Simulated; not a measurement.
# H4K2N2, PBE: a self-consistent calculation at fixed positions

Program: an electronic-structure code (development build), plane waves with its own PAW datasets. The cell is strained, with displaced atoms. It was generated, and needn't be a real material.

## Input

Lengths are in Å, energies in eV and positions fractional. Keys for the starting density, mixing and convergence are left out.

```yaml
crystal:
  lattice:
    - [4.567733, -0.047377, 0.020173]
    - [-0.040331, 3.861128, -0.010926]
    - [-0.599132, -0.01083, 6.258018]
  atoms:
    - { symbol: H, position: [0.296027, 0.045495, 0.87775], spin: 0.125 }
    - { symbol: H, position: [0.712408, 0.541762, 0.118834], spin: 0.125 }
    - { symbol: H, position: [0.708625, 0.966133, 0.117741], spin: 0.125 }
    - { symbol: H, position: [0.294486, 0.461265, 0.884456], spin: 0.125 }
    - { symbol: K, position: [0.226535, 0.246846, 0.29379], spin: 0.125 }
    - { symbol: K, position: [0.776651, 0.756532, 0.700818], spin: 0.125 }
    - { symbol: "N", position: [0.289242, 0.249931, 0.778582], spin: 0.125 }
    - { symbol: "N", position: [0.714318, 0.755364, 0.224969], spin: 0.125 }
kpoints:
  mp_grid: { grid: [4, 5, 3], shift: [0.0, 0.0, 0.0] }
magnetization:
  spin_polarized: true
scf:
  occupations: { method: fermi_dirac, width: 0.0318 }
hamiltonian:
  pseudopotentials: { kind: paw }
  xc: pbe
basis:
  ecutwfc: 420
total_charge: 1.0
```

## Result

- Free energy: -3912.1108 eV per cell, -489.0138 eV per atom (its zero depends on the PAW datasets)
- Energy extrapolated to zero smearing: -3912.1005 eV per cell
- Valence electrons: 31
- k-points at the start of the run: 31
- Spin: collinear
- Total spin moment of the cell: about 1.0 μB

Electrons near each atom are the smooth valence density's integral over a sphere (radii in Å: H 0.66, K 1.40, N 1.02). The spheres may overlap, only waves up to 11 Å⁻¹ are summed, and the values aren't ionic charges. The spin moments are the program's own, from other spheres that don't overlap.

| Atom | Electrons | Spin moment, μB |
|---|---|---|
| H 1 | 0.99 | 0.00 |
| H 2 | 0.90 | 0.00 |
| H 3 | 0.90 | 0.00 |
| H 4 | 0.92 | 0.00 |
| K 5 | 7.79 | 0.01 |
| K 6 | 7.79 | 0.01 |
| N 7 | 5.04 | 0.12 |
| N 8 | 4.98 | 0.13 |

Long-wave Fourier components of the smooth valence density, as its integral over the cell times exp(-iG·r), in electrons:

| h k l | d, Å | Re | Im |
|---|---|---|---|
| 0 0 1 | 6.261 | -0.40 | -0.08 |
| 1 0 0 | 4.548 | -0.73 | 0.01 |
| 0 1 0 | 3.861 | 0.51 | -0.05 |
| 1 0 -1 | 3.850 | 0.58 | -0.25 |
| 1 0 1 | 3.530 | -3.10 | -0.26 |
| 0 1 -1 | 3.294 | 2.52 | -0.28 |
| 0 1 1 | 3.278 | -2.69 | -0.29 |
| 0 0 2 | 3.130 | -15.4 | -0.15 |
| 1 -1 0 | 2.974 | 17.3 | 0.03 |
| 1 1 0 | 2.913 | -17.0 | 0.42 |
| 1 -1 -1 | 2.746 | -4.09 | 0.03 |
| 1 1 -1 | 2.706 | 4.27 | -0.10 |
| 1 0 -2 | 2.696 | -8.69 | 0.32 |
| 1 -1 1 | 2.631 | 1.49 | 0.00 |

This state isn't known to be the ground state.
